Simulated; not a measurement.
# La4Fe4O12, PBE +U: a self-consistent calculation at fixed positions

Program: an electronic-structure code (development build), plane waves with its own PAW datasets. The cell matches entry 1561808 of the Crystallography Open Database, at 0.973 times its volume per atom.

## Input

Lengths are in Å, energies in eV and positions fractional. Keys for the starting density, mixing and convergence are left out.

```yaml
crystal:
  lattice:
    - [5.57725036, 3.22002402, 9.03846852]
    - [-2.78862518, 1.61001201, 4.51923426]
    - [0.0, -3.22002402, 4.51923426]
  atoms:
    - { symbol: La, position: [0.125, 0.25, 0.25] }
    - { symbol: La, position: [0.625, 0.25, 0.25] }
    - { symbol: La, position: [0.375, 0.75, 0.75] }
    - { symbol: La, position: [0.875, 0.75, 0.75] }
    - { symbol: Fe, position: [0.0, 0.0, 0.0], spin: 4.0 }
    - { symbol: Fe, position: [0.5, 0.0, 0.0], spin: -4.0 }
    - { symbol: Fe, position: [0.25, 0.5, 0.5], spin: 4.0 }
    - { symbol: Fe, position: [0.75, 0.5, 0.5], spin: -4.0 }
    - { symbol: O, position: [0.15393, 0.19204, 0.75] }
    - { symbol: O, position: [0.65393, 0.19204, 0.75] }
    - { symbol: O, position: [0.375, 0.30786, 0.19204] }
    - { symbol: O, position: [0.875, 0.30786, 0.19204] }
    - { symbol: O, position: [0.09602, 0.75, 0.30786] }
    - { symbol: O, position: [0.59602, 0.75, 0.30786] }
    - { symbol: O, position: [0.34607, 0.80796, 0.25] }
    - { symbol: O, position: [0.84607, 0.80796, 0.25] }
    - { symbol: O, position: [0.125, 0.69214, 0.80796] }
    - { symbol: O, position: [0.625, 0.69214, 0.80796] }
    - { symbol: O, position: [0.40398, 0.25, 0.69214] }
    - { symbol: O, position: [0.90398, 0.25, 0.69214] }
kpoints:
  mp_grid: { grid: [2, 4, 4], shift: [0.0, 0.0, 0.0] }
magnetization:
  spin_polarized: true
scf:
  occupations: { method: fermi_dirac }
hamiltonian:
  pseudopotentials: { kind: paw }
  xc: pbe
  hubbard: { projectors: atomic, sites: [{ species: Fe, l: d, u_eff: 5.9 }] }
basis:
  ecutwfc: 420
```

## Result

- Free energy: -49738.3953 eV per cell, -2486.9198 eV per atom (its zero depends on the PAW datasets)
- Energy extrapolated to zero smearing: -49738.3953 eV per cell
- Valence electrons: 180
- k-points at the start of the run: 20
- Spin: collinear
- Total spin moment of the cell: about 0.0 μB

Electrons near each atom are the smooth valence density's integral over a sphere (radii in Å: La 1.40, Fe 1.40, O 0.95). The spheres may overlap, only waves up to 11 Å⁻¹ are summed, and the values aren't ionic charges. The spin moments are the program's own, from other spheres that don't overlap.

| Atom | Electrons | Spin moment, μB |
|---|---|---|
| La 1 | 8.16 | 0.00 |
| La 2 | 8.16 | 0.00 |
| La 3 | 8.16 | 0.00 |
| La 4 | 8.16 | 0.00 |
| Fe 5 | 16.04 | -3.79 |
| Fe 6 | 16.04 | -3.79 |
| Fe 7 | 16.03 | 3.79 |
| Fe 8 | 16.03 | 3.79 |
| O 9 | 5.72 | 0.00 |
| O 10 | 5.72 | 0.00 |
| O 11 | 5.72 | 0.00 |
| O 12 | 5.72 | 0.00 |
| O 13 | 5.72 | 0.00 |
| O 14 | 5.72 | 0.00 |
| O 15 | 5.72 | 0.00 |
| O 16 | 5.72 | 0.00 |
| O 17 | 5.72 | 0.00 |
| O 18 | 5.72 | 0.00 |
| O 19 | 5.72 | 0.00 |
| O 20 | 5.72 | 0.00 |

Long-wave Fourier components of the smooth valence density, as its integral over the cell times exp(-iG·r), in electrons:

| h k l | d, Å | Re | Im |
|---|---|---|---|
| 2 1 1 | 4.519 | 0.04 | 0.00 |
| 0 1 1 | 3.934 | 45.2 | 0.00 |
| 2 0 1 | 3.934 | 45.2 | 0.00 |
| 2 1 0 | 3.934 | 45.2 | 0.00 |
| 2 -1 0 | 2.789 | 37.5 | 0.00 |
| 0 1 -1 | 2.789 | 37.5 | 0.00 |
| 2 0 -1 | 2.789 | 37.5 | 0.00 |
| 2 2 1 | 2.775 | 41.8 | 0.00 |
| 4 1 1 | 2.775 | 41.8 | 0.00 |
| 2 1 2 | 2.775 | 41.8 | 0.00 |
| 0 2 1 | 2.373 | 20.7 | 0.00 |
| 4 0 1 | 2.373 | -20.7 | 0.00 |
| 2 2 0 | 2.373 | -20.7 | 0.00 |
| 4 1 0 | 2.373 | 20.7 | 0.00 |

This state isn't known to be the ground state.
